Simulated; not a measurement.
# Eu2NO3Al, a composed functional: a self-consistent calculation at fixed positions

Program: an electronic-structure code (development build), plane waves with its own PAW datasets. The cell is a known structure type with other elements put in, then strained and with its atoms displaced. It was generated, and needn't be a real material.

## Input

Lengths are in Å, energies in eV and positions fractional. Keys for the starting density, mixing and convergence are left out.

```yaml
crystal:
  lattice:
    - [0.002169, 3.734224, -0.000692]
    - [3.731724, 0.002169, 0.000356]
    - [1.866345, 1.869366, -6.312199]
  atoms:
    - { symbol: Eu, position: [0.659858, 0.677884, 0.678899] }
    - { symbol: "N", position: [0.177269, 0.203353, 0.662069] }
    - { symbol: O, position: [0.559813, 0.96564, 0.994799] }
    - { symbol: O, position: [0.983988, 0.51184, 0.962162] }
    - { symbol: Al, position: [0.010047, 0.027542, 0.992468] }
    - { symbol: O, position: [0.802294, 0.820869, 0.344409] }
    - { symbol: Eu, position: [0.391691, 0.316393, 0.278139] }
kpoints:
  mp_grid: { grid: [5, 5, 3], shift: [0.0, 0.0, 0.0] }
magnetization:
  spin_polarized: false
scf:
  occupations: { method: gaussian, width: 0.1479 }
  lower_state_search: "off"
hamiltonian:
  pseudopotentials: { kind: paw }
  xc: { exchange: b88, correlation: pbe }
basis:
  ecutwfc: 420
```

## Result

- Free energy: -20216.5581 eV per cell, -2888.0797 eV per atom (its zero depends on the PAW datasets)
- Energy extrapolated to zero smearing: -20216.3218 eV per cell
- Valence electrons: 60
- k-points at the start of the run: 38
- Spin: not polarised

Electrons near each atom are the smooth valence density's integral over a sphere (radii in Å: Eu 1.40, N 1.02, O 0.95, Al 1.40). The spheres may overlap, only waves up to 11 Å⁻¹ are summed, and the values aren't ionic charges.

| Atom | Electrons |
|---|---|
| Eu 1 | 14.82 |
| N 2 | 4.74 |
| O 3 | 5.81 |
| O 4 | 5.79 |
| Al 5 | 3.99 |
| O 6 | 5.68 |
| Eu 7 | 14.75 |

Long-wave Fourier components of the smooth valence density, as its integral over the cell times exp(-iG·r), in electrons:

| h k l | d, Å | Re | Im |
|---|---|---|---|
| 0 0 1 | 6.312 | -1.24 | -0.20 |
| 1 0 1 | 3.581 | -5.24 | 3.13 |
| 1 0 0 | 3.580 | -10.1 | 5.78 |
| 0 1 0 | 3.579 | -5.32 | 1.75 |
| 0 1 1 | 3.579 | -10.2 | -3.46 |
| 0 0 2 | 3.156 | -9.60 | -0.83 |
| 1 0 2 | 2.794 | 9.75 | 5.44 |
| 1 0 -1 | 2.792 | 8.93 | -4.52 |
| 0 1 -1 | 2.792 | 10.8 | 0.15 |
| 0 1 2 | 2.792 | 7.99 | 4.76 |
| 1 1 1 | 2.641 | 16.1 | -0.72 |
| 1 -1 0 | 2.638 | 15.8 | -0.25 |
| 1 1 2 | 2.437 | -12.7 | -2.80 |
| 1 1 0 | 2.436 | -18.5 | 2.18 |

This state isn't known to be the ground state.
